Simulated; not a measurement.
# H4Ga8S2, a composed functional: a self-consistent calculation at fixed positions

Program: an electronic-structure code (development build), plane waves with its own PAW datasets. The cell is a known structure type with other elements put in, at an estimated volume. It was generated, and needn't be a real material.

## Input

Lengths are in Å, energies in eV and positions fractional. Keys for the starting density, mixing and convergence are left out.

```yaml
crystal:
  lattice:
    - [4.808069, 2.819027, 0.0]
    - [4.808069, -2.819027, 0.0]
    - [-1.135511, -2.819027, -9.527061]
  atoms:
    - { symbol: H, position: [0.832, 0.514, 0.626] }
    - { symbol: H, position: [0.36, 0.794, 0.874] }
    - { symbol: H, position: [0.168, 0.486, 0.374] }
    - { symbol: H, position: [0.64, 0.206, 0.126] }
    - { symbol: Ga, position: [0.753, 0.257, 0.674] }
    - { symbol: Ga, position: [0.569, 0.921, 0.826] }
    - { symbol: Ga, position: [0.247, 0.743, 0.326] }
    - { symbol: Ga, position: [0.431, 0.079, 0.174] }
    - { symbol: Ga, position: [0.882, 0.697, 0.625] }
    - { symbol: Ga, position: [0.178, 0.743, 0.875] }
    - { symbol: Ga, position: [0.118, 0.303, 0.375] }
    - { symbol: Ga, position: [0.822, 0.257, 0.125] }
    - { symbol: S, position: [0.778, 0.972, 0.75] }
    - { symbol: S, position: [0.222, 0.028, 0.25] }
kpoints:
  mp_grid: { grid: [4, 4, 2], shift: [0.0, 0.0, 0.5] }
magnetization:
  spin_polarized: false
scf:
  occupations: { method: gaussian, width: 0.0103 }
  lower_state_search: "off"
hamiltonian:
  pseudopotentials: { kind: paw }
  xc: { exchange: { b88: 0.85, rpw86: 0.15 }, correlation: pbe }
basis:
  ecutwfc: 420
```

## Result

- Free energy: -32199.3121 eV per cell, -2299.9509 eV per atom (its zero depends on the PAW datasets)
- Energy extrapolated to zero smearing: -32199.3115 eV per cell
- Valence electrons: 120
- k-points at the start of the run: 16
- Spin: not polarised

Electrons near each atom are the smooth valence density's integral over a sphere (radii in Å: H 0.66, Ga 1.40, S 1.32). The spheres may overlap, only waves up to 11 Å⁻¹ are summed, and the values aren't ionic charges.

| Atom | Electrons |
|---|---|
| H 1 | 0.98 |
| H 2 | 0.98 |
| H 3 | 0.98 |
| H 4 | 0.98 |
| Ga 5 | 12.99 |
| Ga 6 | 12.99 |
| Ga 7 | 12.99 |
| Ga 8 | 12.99 |
| Ga 9 | 12.87 |
| Ga 10 | 12.87 |
| Ga 11 | 12.87 |
| Ga 12 | 12.87 |
| S 13 | 8.15 |
| S 14 | 8.15 |

Long-wave Fourier components of the smooth valence density, as its integral over the cell times exp(-iG·r), in electrons:

| h k l | d, Å | Re | Im |
|---|---|---|---|
| 0 1 0 | 4.774 | 17.2 | 0.00 |
| 1 0 -1 | 4.774 | 17.2 | 0.00 |
| 0 0 2 | 4.763 | -33.6 | 0.00 |
| 0 1 1 | 4.638 | -7.53 | 0.00 |
| 1 0 0 | 4.638 | 7.53 | 0.00 |
| 1 1 -1 | 4.486 | 26.7 | 0.00 |
| 1 1 1 | 4.079 | -9.66 | 0.00 |
| 0 1 -1 | 3.974 | 35.6 | 0.00 |
| 1 0 -2 | 3.974 | -35.6 | 0.00 |
| 0 1 2 | 3.750 | -43.2 | 0.00 |
| 1 0 1 | 3.750 | -43.1 | 0.00 |
| 0 1 -2 | 3.089 | 9.98 | 0.00 |
| 1 0 -3 | 3.089 | 9.99 | 0.00 |
| 0 1 3 | 2.914 | -47.0 | 0.00 |

This state isn't known to be the ground state.
